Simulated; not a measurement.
# Sr2MoFeO6, PBE: a self-consistent calculation at fixed positions

Program: an electronic-structure code (development build), plane waves with its own PAW datasets. The cell is strained, with displaced atoms. It was generated, and needn't be a real material.

## Input

Lengths are in Å, energies in eV and positions fractional. Keys for the starting density, mixing and convergence are left out.

```yaml
crystal:
  lattice:
    - [-0.109004, 5.628009, 0.106716]
    - [5.357573, -0.109004, 0.042994]
    - [2.593781, 2.68379, -3.932767]
  atoms:
    - { symbol: Sr, position: [0.759273, 0.260008, 0.506718] }
    - { symbol: Sr, position: [0.299375, 0.772993, 0.46097] }
    - { symbol: Mo, position: [0.510713, 0.468429, 0.003972] }
    - { symbol: Fe, position: [0.032498, 0.03426, 0.948025] }
    - { symbol: O, position: [0.265314, 0.232846, 0.485792] }
    - { symbol: O, position: [0.772196, 0.7926, 0.448795] }
    - { symbol: O, position: [0.242491, 0.24511, 0.021744] }
    - { symbol: O, position: [0.246159, 0.749097, 0.960166] }
    - { symbol: O, position: [0.716439, 0.733318, 0.00125] }
    - { symbol: O, position: [0.720198, 0.24633, 0.008843] }
kpoints:
  mp_grid: { grid: [4, 4, 5], shift: [0.0, 0.0, 0.0] }
magnetization:
  spin_polarized: false
scf:
  occupations: { method: fermi_dirac }
  lower_state_search: "off"
hamiltonian:
  pseudopotentials: { kind: paw }
  xc: pbe
basis:
  ecutwfc: 420
```

## Result

- Free energy: -19934.9407 eV per cell, -1993.4941 eV per atom (its zero depends on the PAW datasets)
- Energy extrapolated to zero smearing: -19934.9129 eV per cell
- Valence electrons: 86
- k-points at the start of the run: 42
- Spin: not polarised

Electrons near each atom are the smooth valence density's integral over a sphere (radii in Å: Sr 1.40, Mo 1.40, Fe 1.40, O 0.95). The spheres may overlap, only waves up to 11 Å⁻¹ are summed, and the values aren't ionic charges.

| Atom | Electrons |
|---|---|
| Sr 1 | 8.06 |
| Sr 2 | 8.11 |
| Mo 3 | 14.34 |
| Fe 4 | 16.41 |
| O 5 | 5.78 |
| O 6 | 5.63 |
| O 7 | 5.80 |
| O 8 | 5.66 |
| O 9 | 5.79 |
| O 10 | 5.89 |

Long-wave Fourier components of the smooth valence density, as the integral over the cell of the density times exp(-iG·r), in electrons:

| h k l | d, Å | Re | Im |
|---|---|---|---|
| 1 0 0 | 4.687 | -0.33 | -2.04 |
| 1 0 1 | 4.521 | 3.16 | 2.60 |
| 0 1 0 | 4.486 | 5.38 | -4.91 |
| 0 1 1 | 4.417 | 1.32 | -0.48 |
| 0 0 1 | 4.005 | 19.9 | 0.80 |
| 1 -1 0 | 3.957 | 20.1 | -2.05 |
| 1 1 1 | 3.801 | 20.3 | 3.04 |
| 1 -1 -1 | 2.836 | 17.3 | -3.37 |
| 1 1 0 | 2.811 | 16.9 | -4.93 |
| 2 0 1 | 2.811 | 18.2 | -8.77 |
| 1 -1 1 | 2.795 | 17.3 | -1.36 |
| 1 1 2 | 2.707 | 16.6 | 2.66 |
| 0 2 1 | 2.677 | 16.3 | -0.74 |
| 1 0 -1 | 2.448 | 1.49 | -5.07 |

This state isn't known to be the ground state. Spin polarisation was switched off, and a magnetic state may lie much lower.
